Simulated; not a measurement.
# Bi4SeS2, PBE: a self-consistent calculation at fixed positions

Program: an electronic-structure code (development build), plane waves with its own PAW datasets. The cell is a crystal's, with a point defect. It was generated, and needn't be a real material.

## Input

Lengths are in Å, energies in eV and positions fractional. Keys for the starting density, mixing and convergence are left out.

```yaml
crystal:
  lattice:
    - [2.159891, 3.402174, 0.000104]
    - [-2.216665, 3.434952, -0.029798]
    - [0.113052, -2.333007, 13.658055]
  atoms:
    - { symbol: Bi, position: [0.152652, 0.15743, 0.424446] }
    - { symbol: Bi, position: [0.844064, 0.85544, 0.573029] }
    - { symbol: Bi, position: [0.324473, 0.292861, 0.864693] }
    - { symbol: Bi, position: [0.717019, 0.717757, 0.143174] }
    - { symbol: Se, position: [0.014825, 0.956687, 0.004873] }
    - { symbol: S, position: [0.416028, 0.413132, 0.257827] }
    - { symbol: S, position: [0.519521, 0.548356, 0.714211] }
kpoints:
  mp_grid: { grid: [5, 5, 2], shift: [0.0, 0.5, 0.0] }
magnetization:
  spin_polarized: false
scf:
  occupations: { method: gaussian, width: 0.0615 }
  lower_state_search: "off"
hamiltonian:
  pseudopotentials: { kind: paw }
  xc: pbe
basis:
  ecutwfc: 420
```

## Result

- Free energy: -56859.9888 eV per cell, -8122.8555 eV per atom (its zero depends on the PAW datasets)
- Energy extrapolated to zero smearing: -56859.9858 eV per cell
- Valence electrons: 88
- k-points at the start of the run: 26
- Spin: not polarised

Electrons near each atom are the smooth valence density's integral over a sphere (radii in Å: Bi 1.40, Se 1.40, S 1.32). The spheres may overlap, only waves up to 11 Å⁻¹ are summed, and the values aren't ionic charges.

| Atom | Electrons |
|---|---|
| Bi 1 | 12.74 |
| Bi 2 | 12.72 |
| Bi 3 | 12.59 |
| Bi 4 | 12.63 |
| Se 5 | 14.94 |
| S 6 | 5.14 |
| S 7 | 5.10 |

Long-wave Fourier components of the smooth valence density, as its integral over the cell times exp(-iG·r), in electrons:

| h k l | d, Å | Re | Im |
|---|---|---|---|
| 0 0 1 | 13.647 | 6.73 | -1.27 |
| 0 0 2 | 6.823 | 15.7 | -2.14 |
| 0 0 3 | 4.549 | -6.09 | 0.88 |
| 0 1 0 | 3.692 | 12.1 | 2.20 |
| 0 1 -1 | 3.663 | -4.49 | 4.04 |
| 1 0 0 | 3.647 | 10.3 | -1.52 |
| 1 0 -1 | 3.598 | -4.72 | 1.41 |
| 0 1 1 | 3.472 | 4.38 | 2.36 |
| 1 0 1 | 3.454 | 3.80 | -3.47 |
| 0 0 4 | 3.412 | -4.81 | 1.95 |
| 1 1 -1 | 3.409 | 17.5 | 1.11 |
| 0 1 -2 | 3.401 | -5.68 | 3.61 |
| 1 1 0 | 3.367 | -4.76 | 6.06 |
| 1 0 -2 | 3.332 | -4.01 | 0.99 |

This state isn't known to be the ground state.
